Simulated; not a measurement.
# Co2Ag2F6, r2SCAN +U: a self-consistent calculation at fixed positions

Program: an electronic-structure code (development build), plane waves with its own PAW datasets. The cell is a known structure type with other elements put in, at an estimated volume. It was generated, and needn't be a real material.

## Input

Lengths are in Å, energies in eV and positions fractional. Keys for the starting density, mixing and convergence are left out.

```yaml
crystal:
  lattice:
    - [7.61709561, 0.0, 0.0]
    - [0.0, 3.80854781, 0.0]
    - [0.0, 0.0, 3.80854781]
  atoms:
    - { symbol: Co, position: [0.25, 0.5, 0.5], spin: 3.0 }
    - { symbol: Co, position: [0.75, 0.5, 0.5], spin: -3.0 }
    - { symbol: Ag, position: [0.0, 0.0, 0.0] }
    - { symbol: Ag, position: [0.5, 0.0, 0.0] }
    - { symbol: F, position: [0.25, 0.5, 0.0] }
    - { symbol: F, position: [0.75, 0.5, 0.0] }
    - { symbol: F, position: [0.0, 0.5, 0.5] }
    - { symbol: F, position: [0.5, 0.5, 0.5] }
    - { symbol: F, position: [0.25, 0.0, 0.5] }
    - { symbol: F, position: [0.75, 0.0, 0.5] }
kpoints:
  mp_grid: { grid: [3, 5, 5], shift: [0.0, 0.5, 0.5] }
magnetization:
  spin_polarized: true
scf:
  occupations: { method: fermi_dirac, width: 0.0509 }
hamiltonian:
  pseudopotentials: { kind: paw }
  xc: r2scan
  hubbard:
    projectors: all-electron-ortho-atomic
    sites: [{ species: Co, l: d, u_eff: 5.06 }]
basis:
  ecutwfc: 500
```

## Result

- Free energy: -30327.5807 eV per cell, -3032.7581 eV per atom (its zero depends on the PAW datasets)
- Energy extrapolated to zero smearing: -30327.5807 eV per cell
- Valence electrons: 114
- k-points at the start of the run: 38 (the crystal's symmetry wasn't imposed)
- Spin: collinear
- Total spin moment of the cell: about 0.0 μB

Electrons near each atom are the smooth valence density's integral over a sphere (radii in Å: Co 1.39, Ag 1.40, F 0.96). The spheres may overlap, only waves up to 11 Å⁻¹ are summed, and the values aren't ionic charges. The spin moments are the program's own, from other spheres that don't overlap.

| Atom | Electrons | Spin moment, μB |
|---|---|---|
| Co 1 | 17.46 | 2.59 |
| Co 2 | 17.46 | -2.59 |
| Ag 3 | 17.79 | 0.00 |
| Ag 4 | 17.79 | 0.00 |
| F 5 | 6.81 | 0.06 |
| F 6 | 6.81 | -0.06 |
| F 7 | 6.81 | 0.00 |
| F 8 | 6.81 | 0.00 |
| F 9 | 6.81 | 0.06 |
| F 10 | 6.81 | -0.06 |

Long-wave Fourier components of the smooth valence density, as its integral over the cell times exp(-iG·r), in electrons:

| h k l | d, Å | Re | Im |
|---|---|---|---|
| 0 0 1 | 3.808 | -10.4 | 0.00 |
| 0 1 0 | 3.808 | -10.4 | 0.00 |
| 2 0 0 | 3.808 | -10.4 | 0.00 |
| 0 1 1 | 2.693 | 36.7 | 0.00 |
| 0 1 -1 | 2.693 | 36.6 | 0.00 |
| 2 0 1 | 2.693 | 36.6 | 0.00 |
| 2 0 -1 | 2.693 | 36.7 | 0.00 |
| 2 1 0 | 2.693 | 36.6 | 0.00 |
| 2 -1 0 | 2.693 | 36.7 | 0.00 |
| 2 1 1 | 2.199 | 25.0 | 0.00 |
| 2 1 -1 | 2.199 | 25.0 | 0.00 |
| 2 -1 1 | 2.199 | 25.0 | 0.00 |
| 2 -1 -1 | 2.199 | 24.9 | 0.00 |
| 0 0 2 | 1.904 | 57.2 | 0.00 |

This state isn't known to be the ground state.
